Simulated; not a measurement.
# Y2Ge2Ti2, PBE0: a self-consistent calculation at fixed positions

Program: an electronic-structure code (development build), plane waves with its own PAW datasets. The cell matches entry 1521601 of the Crystallography Open Database, at 0.983 times its volume per atom.

## Input

Lengths are in Å, energies in eV and positions fractional. Keys for the starting density, mixing and convergence are left out.

```yaml
crystal:
  lattice:
    - [4.0258, 0.0, 0.0]
    - [0.0, 4.0258, 0.0]
    - [0.0, 0.0, 7.586281]
  atoms:
    - { symbol: "Y", position: [0.25, 0.25, 0.658] }
    - { symbol: "Y", position: [0.75, 0.75, 0.342] }
    - { symbol: Ge, position: [0.25, 0.25, 0.257] }
    - { symbol: Ge, position: [0.75, 0.75, 0.743] }
    - { symbol: Ti, position: [0.75, 0.25, 0.0], spin: 1.0 }
    - { symbol: Ti, position: [0.25, 0.75, 0.0], spin: 1.0 }
kpoints:
  mp_grid: { grid: [5, 5, 3], shift: [0, 0, 0] }
magnetization:
  spin_polarized: true
scf:
  occupations: { method: fermi_dirac }
hamiltonian:
  pseudopotentials: { kind: paw }
  xc: pbe0
basis:
  ecutwfc: 420
```

## Result

- Free energy: -21296.6362 eV per cell, -3549.4394 eV per atom (its zero depends on the PAW datasets)
- Energy extrapolated to zero smearing: -21296.6253 eV per cell
- Valence electrons: 74
- k-points at the start of the run: 12
- Spin: collinear
- Total spin moment of the cell: about 1.1 μB

Electrons near each atom are the smooth valence density's integral over a sphere (radii in Å: Y 1.40, Ge 1.40, Ti 1.40). The spheres may overlap, only waves up to 11 Å⁻¹ are summed, and the values aren't ionic charges. The spin moments are the program's own, from other spheres that don't overlap.

| Atom | Electrons | Spin moment, μB |
|---|---|---|
| Y 1 | 8.86 | -0.13 |
| Y 2 | 8.86 | -0.13 |
| Ge 3 | 13.18 | -0.02 |
| Ge 4 | 13.18 | -0.02 |
| Ti 5 | 10.82 | 0.72 |
| Ti 6 | 10.82 | 0.72 |

Long-wave Fourier components of the smooth valence density, as its integral over the cell times exp(-iG·r), in electrons:

| h k l | d, Å | Re | Im |
|---|---|---|---|
| 0 0 1 | 7.586 | 10.3 | 0.00 |
| 0 0 2 | 3.793 | -10.2 | 0.00 |
| 0 1 1 | 3.556 | -10.8 | 0.00 |
| 0 1 -1 | 3.556 | 10.8 | 0.00 |
| 1 0 1 | 3.556 | -10.8 | 0.00 |
| 1 0 -1 | 3.556 | 10.8 | 0.00 |
| 1 1 0 | 2.847 | -15.0 | 0.00 |
| 1 -1 0 | 2.847 | 15.0 | 0.00 |
| 0 1 2 | 2.761 | -6.83 | 0.00 |
| 0 1 -2 | 2.761 | 6.83 | 0.00 |
| 1 0 2 | 2.761 | -6.83 | 0.00 |
| 1 0 -2 | 2.761 | 6.83 | 0.00 |
| 1 1 1 | 2.665 | 18.7 | 0.00 |
| 1 1 -1 | 2.665 | 18.7 | 0.00 |

This state isn't known to be the ground state.
